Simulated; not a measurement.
# Pb2S2H6, r2SCAN with spin-orbit coupling: a self-consistent calculation at fixed positions

Program: an electronic-structure code (development build), plane waves with its own PAW datasets. The cell is a known structure type with other elements put in, then strained and with its atoms displaced. It was generated, and needn't be a real material.

## Input

Lengths are in Å, energies in eV and positions fractional. Keys for the starting density, mixing and convergence are left out.

```yaml
crystal:
  lattice:
    - [4.268692, 0.010286, -0.049216]
    - [0.012177, 5.341305, 0.011223]
    - [-1.764453, 0.008851, 6.045428]
  atoms:
    - { symbol: Pb, position: [0.636768, 0.247167, 0.290878] }
    - { symbol: Pb, position: [0.352845, 0.756592, 0.70813] }
    - { symbol: S, position: [0.080519, 0.750989, 0.162482] }
    - { symbol: S, position: [0.918688, 0.250296, 0.828307] }
    - { symbol: H, position: [0.739571, 0.751397, 0.135351] }
    - { symbol: H, position: [0.261354, 0.266706, 0.862771] }
    - { symbol: H, position: [0.19349, 0.517712, 0.315431] }
    - { symbol: H, position: [0.805971, 0.026523, 0.672582] }
    - { symbol: H, position: [0.79985, 0.479128, 0.669972] }
    - { symbol: H, position: [0.194558, 0.978438, 0.326696] }
kpoints:
  mp_grid: { grid: [5, 4, 3], shift: [0.5, 0.5, 0.0] }
magnetization:
  noncollinear: true
  spin_orbit: true
scf:
  occupations: { method: methfessel_paxton, width: 0.1531 }
hamiltonian:
  pseudopotentials: { kind: paw_fr }
  xc: r2scan
basis:
  ecutwfc: 500
```

## Result

- Free energy: -25675.4411 eV per cell, -2567.5441 eV per atom (its zero depends on the PAW datasets)
- Energy extrapolated to zero smearing: -25675.4423 eV per cell
- Valence electrons: 46
- k-points at the start of the run: 30
- Spin: spinor wavefunctions, with every site's spin moment under 0.01 μB

Electrons near each atom are the smooth valence density's integral over a sphere (radii in Å: Pb 1.40, S 1.32, H 0.66). The spheres may overlap, only waves up to 11 Å⁻¹ are summed, and the values aren't ionic charges.

| Atom | Electrons |
|---|---|
| Pb 1 | 11.99 |
| Pb 2 | 11.99 |
| S 3 | 5.56 |
| S 4 | 5.59 |
| H 5 | 0.70 |
| H 6 | 0.70 |
| H 7 | 0.61 |
| H 8 | 0.62 |
| H 9 | 0.61 |
| H 10 | 0.60 |

Long-wave Fourier components of the smooth valence density, as its integral over the cell times exp(-iG·r), in electrons:

| h k l | d, Å | Re | Im |
|---|---|---|---|
| 0 0 1 | 6.025 | -1.73 | 0.08 |
| 0 1 0 | 5.341 | 0.59 | -0.04 |
| 1 0 0 | 4.084 | -4.62 | -0.37 |
| 0 1 1 | 4.005 | -10.9 | 0.31 |
| 0 1 -1 | 3.988 | 10.4 | 0.01 |
| 1 0 -1 | 3.958 | -4.00 | -0.50 |
| 1 1 0 | 3.253 | 14.1 | 0.30 |
| 1 -1 0 | 3.235 | -14.6 | -0.54 |
| 1 1 -1 | 3.184 | -16.8 | -0.08 |
| 1 -1 -1 | 3.176 | 16.3 | 0.53 |
| 0 0 2 | 3.012 | -17.2 | -0.29 |
| 1 0 1 | 2.999 | 12.3 | 0.42 |
| 1 0 -2 | 2.853 | 9.68 | 0.47 |
| 0 2 0 | 2.671 | -16.1 | 0.44 |

This state isn't known to be the ground state.
